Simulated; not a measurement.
# Dy2Li6, PBE +U: a self-consistent calculation at fixed positions

Program: an electronic-structure code (development build), plane waves with its own PAW datasets. The cell is a known structure type with other elements put in, at an estimated volume. It was generated, and needn't be a real material.

## Input

Lengths are in Å, energies in eV and positions fractional. Keys for the starting density, mixing and convergence are left out.

```yaml
crystal:
  lattice:
    - [2.27593807, 3.94203764, 0.0]
    - [-2.27593807, 3.94203764, 0.0]
    - [0.0, 0.0, 8.09068218]
  atoms:
    - { symbol: Dy, position: [0.3333, 0.3334, 0.25], spin: 5.0 }
    - { symbol: Dy, position: [0.6666, 0.6667, 0.75], spin: 5.0 }
    - { symbol: Li, position: [0.0, 0.0, 0.25], spin: 0.0 }
    - { symbol: Li, position: [0.0, 0.0, 0.75], spin: 0.0 }
    - { symbol: Li, position: [0.3333, 0.3334, 0.583], spin: 0.0 }
    - { symbol: Li, position: [0.6666, 0.6667, 0.083], spin: 0.0 }
    - { symbol: Li, position: [0.3333, 0.3334, 0.917], spin: 0.0 }
    - { symbol: Li, position: [0.6667, 0.6667, 0.417], spin: 0.0 }
kpoints:
  mp_grid: { grid: [5, 5, 3], shift: [0.0, 0.0, 0.0] }
magnetization:
  spin_polarized: true
scf:
  occupations: { method: fermi_dirac }
hamiltonian:
  pseudopotentials: { kind: paw }
  xc: pbe
  hubbard: { projectors: atomic, sites: [{ species: Dy, l: f, u_eff: 6.45 }] }
basis:
  ecutwfc: 420
```

## Result

- Free energy: -22432.4497 eV per cell, -2804.0562 eV per atom (its zero depends on the PAW datasets)
- Energy extrapolated to zero smearing: -22432.3676 eV per cell
- Valence electrons: 58
- k-points at the start of the run: 38
- Spin: collinear
- Total spin moment of the cell: about 12.7 μB

Electrons near each atom are the smooth valence density's integral over a sphere (radii in Å: Dy 1.40, Li 1.40). The spheres may overlap, only waves up to 11 Å⁻¹ are summed, and the values aren't ionic charges. The spin moments are the program's own, from other spheres that don't overlap.

| Atom | Electrons | Spin moment, μB |
|---|---|---|
| Dy 1 | 17.86 | 5.31 |
| Dy 2 | 17.86 | 5.31 |
| Li 3 | 2.89 | 0.09 |
| Li 4 | 2.89 | 0.09 |
| Li 5 | 2.89 | 0.11 |
| Li 6 | 2.89 | 0.11 |
| Li 7 | 2.89 | 0.11 |
| Li 8 | 2.89 | 0.11 |

Long-wave Fourier components of the smooth valence density, as its integral over the cell times exp(-iG·r), in electrons:

| h k l | d, Å | Re | Im |
|---|---|---|---|
| 0 0 2 | 4.045 | -29.8 | 0.00 |
| 0 1 0 | 3.942 | -14.7 | 0.01 |
| 1 0 0 | 3.942 | -14.7 | 0.00 |
| 1 1 0 | 3.942 | -14.7 | 0.00 |
| 0 1 1 | 3.544 | -20.3 | 0.01 |
| 0 1 -1 | 3.544 | 20.4 | -0.01 |
| 1 0 1 | 3.544 | -20.4 | -0.01 |
| 1 0 -1 | 3.544 | 20.3 | 0.01 |
| 1 1 1 | 3.544 | 20.4 | 0.00 |
| 1 1 -1 | 3.544 | -20.4 | 0.00 |
| 0 1 2 | 2.823 | 6.76 | 0.00 |
| 0 1 -2 | 2.823 | 6.76 | 0.00 |
| 1 0 2 | 2.823 | 6.76 | 0.00 |
| 1 0 -2 | 2.823 | 6.77 | 0.00 |

This state isn't known to be the ground state. An open f shell has many self-consistent states, and a run often ends in a higher one.
